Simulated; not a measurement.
# Al2F10Mn2, r2SCAN: a self-consistent calculation at fixed positions

Program: an electronic-structure code (development build), plane waves with its own PAW datasets. The cell is a slab in vacuum. It was generated, and needn't be a real material.

## Input

Lengths are in Å, energies in eV and positions fractional. Keys for the starting density, mixing and convergence are left out.

```yaml
crystal:
  lattice:
    - [10.327054, 0.0, 0.0]
    - [0.735547, -5.237149, 0.0]
    - [0.0, 0.0, 19.93004234]
  atoms:
    - { symbol: Al, position: [0.822011, 0.539535, 0.51858242] }
    - { symbol: Al, position: [0.306726, 0.700353, 0.49930049] }
    - { symbol: F, position: [0.923841, 0.725551, 0.47642215] }
    - { symbol: F, position: [0.21545, 0.514247, 0.54552278] }
    - { symbol: F, position: [0.69362, 0.801075, 0.51996674] }
    - { symbol: F, position: [0.449351, 0.449194, 0.50214864] }
    - { symbol: F, position: [0.75661, 0.400213, 0.42649182] }
    - { symbol: F, position: [0.364845, 0.825873, 0.57350818] }
    - { symbol: F, position: [0.956104, 0.239755, 0.51553277] }
    - { symbol: F, position: [0.170099, 0.970205, 0.49389553] }
    - { symbol: F, position: [0.714226, 0.301661, 0.55390059] }
    - { symbol: F, position: [0.410724, 0.921653, 0.45342891] }
    - { symbol: Mn, position: [0.997555, 0.005945, 0.42774816] }
    - { symbol: Mn, position: [0.560264, 0.108295, 0.50206913] }
kpoints:
  mp_grid: { grid: [2, 4, 1], shift: [0.0, 0.5, 0.0] }
magnetization:
  spin_polarized: false
scf:
  occupations: { method: fermi_dirac }
  lower_state_search: "off"
hamiltonian:
  pseudopotentials: { kind: paw }
  xc: r2scan
efield:
  axis: 3
  dipole_correction: true
basis:
  ecutwfc: 500
```

## Result

- Free energy: -16986.0824 eV per cell, -1213.2916 eV per atom (its zero depends on the PAW datasets)
- Energy extrapolated to zero smearing: -16985.8588 eV per cell
- Valence electrons: 106
- k-points at the start of the run: 4
- Spin: not polarised

Electrons near each atom are the smooth valence density's integral over a sphere (radii in Å: Al 1.40, F 0.96, Mn 1.40). The spheres may overlap, only waves up to 11 Å⁻¹ are summed, and the values aren't ionic charges.

| Atom | Electrons |
|---|---|
| Al 1 | 3.19 |
| Al 2 | 4.01 |
| F 3 | 6.79 |
| F 4 | 6.75 |
| F 5 | 6.78 |
| F 6 | 6.75 |
| F 7 | 6.67 |
| F 8 | 6.74 |
| F 9 | 6.70 |
| F 10 | 6.70 |
| F 11 | 6.71 |
| F 12 | 6.72 |
| Mn 13 | 13.81 |
| Mn 14 | 13.82 |

Long-wave Fourier components of the smooth valence density, as the integral over the cell of the density times exp(-iG·r), in electrons:

| h k l | d, Å | Re | Im |
|---|---|---|---|
| 0 0 1 | 19.930 | -101 | -3.12 |
| 1 0 0 | 10.227 | -2.06 | 6.55 |
| 0 0 2 | 9.965 | 86.9 | 5.11 |
| 1 0 1 | 9.099 | 6.13 | -13.7 |
| 1 0 -1 | 9.099 | -0.66 | 1.23 |
| 1 0 2 | 7.137 | -10.2 | 18.4 |
| 1 0 -2 | 7.137 | 1.11 | -7.69 |
| 0 0 3 | 6.643 | -66.9 | -5.26 |
| 1 0 3 | 5.571 | 13.0 | -19.7 |
| 1 0 -3 | 5.571 | 0.89 | 11.3 |
| 0 1 0 | 5.237 | 17.4 | -2.21 |
| 2 0 0 | 5.113 | 9.49 | 3.81 |
| 0 1 1 | 5.065 | -17.2 | -3.56 |
| 0 1 -1 | 5.065 | -15.6 | 8.08 |

This state isn't known to be the ground state. Spin polarisation was switched off, and a magnetic state may lie much lower.
